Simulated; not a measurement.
# PbRb3Bi2F8, a composed functional: a self-consistent calculation at fixed positions

Program: an electronic-structure code (development build), plane waves with its own PAW datasets. The cell is a known structure type with other elements put in, at an estimated volume. It was generated, and needn't be a real material.

## Input

Lengths are in Å, energies in eV and positions fractional. Keys for the starting density, mixing and convergence are left out.

```yaml
crystal:
  lattice:
    - [6.246163, 0.0, 0.0]
    - [-3.123082, 5.409339, 0.0]
    - [0.0, 0.0, 8.130234]
  atoms:
    - { symbol: Pb, position: [0.0, 0.0, 0.0] }
    - { symbol: Rb, position: [0.0, 0.0, 0.5] }
    - { symbol: Rb, position: [0.3333, 0.6667, 0.145] }
    - { symbol: Rb, position: [0.6667, 0.3333, 0.855] }
    - { symbol: Bi, position: [0.3333, 0.6667, 0.743] }
    - { symbol: Bi, position: [0.6667, 0.3333, 0.257] }
    - { symbol: F, position: [0.3333, 0.6667, 0.542] }
    - { symbol: F, position: [0.6667, 0.3333, 0.458] }
    - { symbol: F, position: [0.188, 0.812, 0.827] }
    - { symbol: F, position: [0.188, 0.376, 0.827] }
    - { symbol: F, position: [0.624, 0.812, 0.827] }
    - { symbol: F, position: [0.812, 0.188, 0.173] }
    - { symbol: F, position: [0.376, 0.188, 0.173] }
    - { symbol: F, position: [0.812, 0.624, 0.173] }
kpoints:
  mp_grid: { grid: [4, 4, 3], shift: [0.0, 0.0, 0.5] }
magnetization:
  spin_polarized: false
scf:
  occupations: { method: fermi_dirac }
  lower_state_search: "off"
hamiltonian:
  pseudopotentials: { kind: paw }
  xc: { exchange: { slater: 0.74, rpw86: 0.26 }, correlation: vwn5 }
basis:
  ecutwfc: 420
```

## Result

- Free energy: -52199.8387 eV per cell, -3728.5599 eV per atom (its zero depends on the PAW datasets)
- Energy extrapolated to zero smearing: -52199.7267 eV per cell
- Valence electrons: 127
- k-points at the start of the run: 17
- Spin: not polarised

Electrons near each atom are the smooth valence density's integral over a sphere (radii in Å: Pb 1.40, Rb 1.40, Bi 1.40, F 0.96). The spheres may overlap, only waves up to 11 Å⁻¹ are summed, and the values aren't ionic charges.

| Atom | Electrons |
|---|---|
| Pb 1 | 12.10 |
| Rb 2 | 7.45 |
| Rb 3 | 7.50 |
| Rb 4 | 7.50 |
| Bi 5 | 16.26 |
| Bi 6 | 16.26 |
| F 7 | 7.05 |
| F 8 | 7.05 |
| F 9 | 6.96 |
| F 10 | 6.96 |
| F 11 | 6.96 |
| F 12 | 6.96 |
| F 13 | 6.96 |
| F 14 | 6.96 |

Long-wave Fourier components of the smooth valence density, as its integral over the cell times exp(-iG·r), in electrons:

| h k l | d, Å | Re | Im |
|---|---|---|---|
| 0 0 1 | 8.130 | 19.1 | 0.00 |
| 1 0 0 | 5.409 | -6.40 | 0.00 |
| 0 1 0 | 5.409 | -6.40 | 0.00 |
| 1 -1 0 | 5.409 | -6.43 | 0.00 |
| 0 1 1 | 4.504 | -18.5 | 0.00 |
| 0 1 -1 | 4.504 | 33.4 | 0.00 |
| 1 0 1 | 4.504 | 33.4 | 0.00 |
| 1 0 -1 | 4.504 | -18.5 | 0.00 |
| 1 -1 1 | 4.504 | -18.5 | 0.00 |
| 1 -1 -1 | 4.504 | 33.4 | 0.00 |
| 0 0 2 | 4.065 | -17.9 | 0.00 |
| 0 1 2 | 3.250 | 20.2 | 0.00 |
| 0 1 -2 | 3.250 | 13.8 | 0.00 |
| 1 0 2 | 3.250 | 13.8 | 0.00 |

This state isn't known to be the ground state.
